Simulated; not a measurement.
# Ru2AlNb, a composed functional: a self-consistent calculation at fixed positions

Program: an electronic-structure code (development build), plane waves with its own PAW datasets. The cell is strained, with displaced atoms. It was generated, and needn't be a real material.

## Input

Lengths are in Å, energies in eV and positions fractional. Keys for the starting density, mixing and convergence are left out.

```yaml
crystal:
  lattice:
    - [0.126919, 2.989636, 3.054163]
    - [3.155545, -0.067883, 3.248965]
    - [3.050197, 3.079089, 0.037465]
  atoms:
    - { symbol: Ru, position: [0.341822, 0.272072, 0.170094], spin: 2.0 }
    - { symbol: Ru, position: [0.771983, 0.774793, 0.660386], spin: 2.0 }
    - { symbol: Al, position: [0.984586, 0.996111, 0.043712] }
    - { symbol: Nb, position: [0.484312, 0.542079, 0.461221], spin: 1.0 }
kpoints:
  mp_grid: { grid: [5, 5, 5], shift: [0, 0, 0] }
magnetization:
  spin_polarized: true
scf:
  occupations: { method: fermi_dirac, width: 0.0339 }
hamiltonian:
  pseudopotentials: { kind: paw }
  xc: { preset: r2scan0, exx: 0.248 }
basis:
  ecutwfc: 500
```

## Result

- Free energy: -16882.6651 eV per cell, -4220.6663 eV per atom (its zero depends on the PAW datasets)
- Energy extrapolated to zero smearing: -16882.6651 eV per cell
- Valence electrons: 48
- k-points at the start of the run: 63
- Spin: collinear
- Total spin moment of the cell: about 0.0 μB

Electrons near each atom are the smooth valence density's integral over a sphere (radii in Å: Ru 1.40, Al 1.40, Nb 1.40). The spheres may overlap, only waves up to 11 Å⁻¹ are summed, and the values aren't ionic charges. The spin moments are the program's own, from other spheres that don't overlap.

| Atom | Electrons | Spin moment, μB |
|---|---|---|
| Ru 1 | 15.55 | 0.01 |
| Ru 2 | 15.60 | 0.01 |
| Al 3 | 3.02 | 0.00 |
| Nb 4 | 11.57 | 0.00 |

Long-wave Fourier components of the smooth valence density, as the integral over the cell of the density times exp(-iG·r), in electrons:

| h k l | d, Å | Re | Im |
|---|---|---|---|
| 0 1 0 | 3.694 | -6.67 | 2.15 |
| 1 1 1 | 3.590 | -1.62 | -0.63 |
| 0 0 1 | 3.531 | -7.38 | -2.53 |
| 1 0 0 | 3.398 | -11.2 | 1.00 |
| 1 1 0 | 3.123 | -9.63 | 8.56 |
| 1 0 1 | 3.065 | -11.8 | -1.13 |
| 0 1 1 | 3.033 | -10.8 | -7.76 |
| 1 2 1 | 2.263 | 17.9 | -2.47 |
| 0 1 -1 | 2.246 | 14.5 | -10.8 |
| 1 1 2 | 2.167 | 14.5 | 7.98 |
| 1 -1 0 | 2.145 | 16.0 | -1.14 |
| 2 1 1 | 2.134 | 14.6 | -2.95 |
| 1 0 -1 | 2.098 | 11.4 | -10.1 |
| 1 2 0 | 1.942 | -1.53 | 0.08 |

This state isn't known to be the ground state.
